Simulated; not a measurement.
# InTbAu, r2SCAN: a self-consistent calculation at fixed positions

Program: an electronic-structure code (development build), plane waves with its own PAW datasets. The cell is a crystal's, with a point defect. It was generated, and needn't be a real material.

## Input

Lengths are in Å, energies in eV and positions fractional. Keys for the starting density, mixing and convergence are left out.

```yaml
crystal:
  lattice:
    - [0.025064, 3.535205, 3.601425]
    - [3.508129, 0.06884, 3.557649]
    - [3.523325, 3.506625, 0.053644]
  atoms:
    - { symbol: In, position: [0.908475, 0.081775, 0.019305] }
    - { symbol: Tb, position: [0.520689, 0.496037, 0.512027] }
    - { symbol: Au, position: [0.72763, 0.823794, 0.764589] }
kpoints:
  mp_grid: { grid: [5, 5, 5], shift: [0.0, 0.5, 0.5] }
magnetization:
  spin_polarized: false
scf:
  occupations: { method: gaussian, width: 0.0126 }
  lower_state_search: standard
hamiltonian:
  pseudopotentials: { kind: paw }
  xc: r2scan
basis:
  ecutwfc: 500
```

## Result

- Free energy: -28728.2020 eV per cell, -9576.0673 eV per atom (its zero depends on the PAW datasets)
- Energy extrapolated to zero smearing: -28728.2019 eV per cell
- Valence electrons: 51
- k-points at the start of the run: 63
- Spin: not polarised

Electrons near each atom are the smooth valence density's integral over a sphere (radii in Å: In 1.40, Tb 1.40, Au 1.40). The spheres may overlap, only waves up to 11 Å⁻¹ are summed, and the values aren't ionic charges.

| Atom | Electrons |
|---|---|
| In 1 | 11.44 |
| Tb 2 | 16.75 |
| Au 3 | 17.93 |

Long-wave Fourier components of the smooth valence density, as the integral over the cell of the density times exp(-iG·r), in electrons:

| h k l | d, Å | Re | Im |
|---|---|---|---|
| 1 1 1 | 4.114 | -10.3 | -11.4 |
| 1 0 0 | 4.075 | -8.01 | 21.4 |
| 0 0 1 | 4.032 | -3.24 | 14.3 |
| 0 1 0 | 4.008 | 0.76 | 7.89 |
| 1 1 0 | 3.552 | 8.83 | 3.42 |
| 0 1 1 | 3.503 | 8.43 | 1.28 |
| 1 0 1 | 3.485 | 6.96 | 0.47 |
| 2 1 1 | 2.523 | 24.5 | -2.60 |
| 1 2 1 | 2.497 | 21.1 | -12.4 |
| 1 0 -1 | 2.491 | 24.1 | 5.69 |
| 1 1 2 | 2.485 | 24.0 | -8.27 |
| 1 -1 0 | 2.457 | 20.3 | 9.35 |
| 0 1 -1 | 2.454 | 24.1 | -4.82 |
| 2 2 1 | 2.156 | 2.38 | 8.17 |

This state isn't known to be the ground state. Spin polarisation was switched off, and a magnetic state may lie much lower.
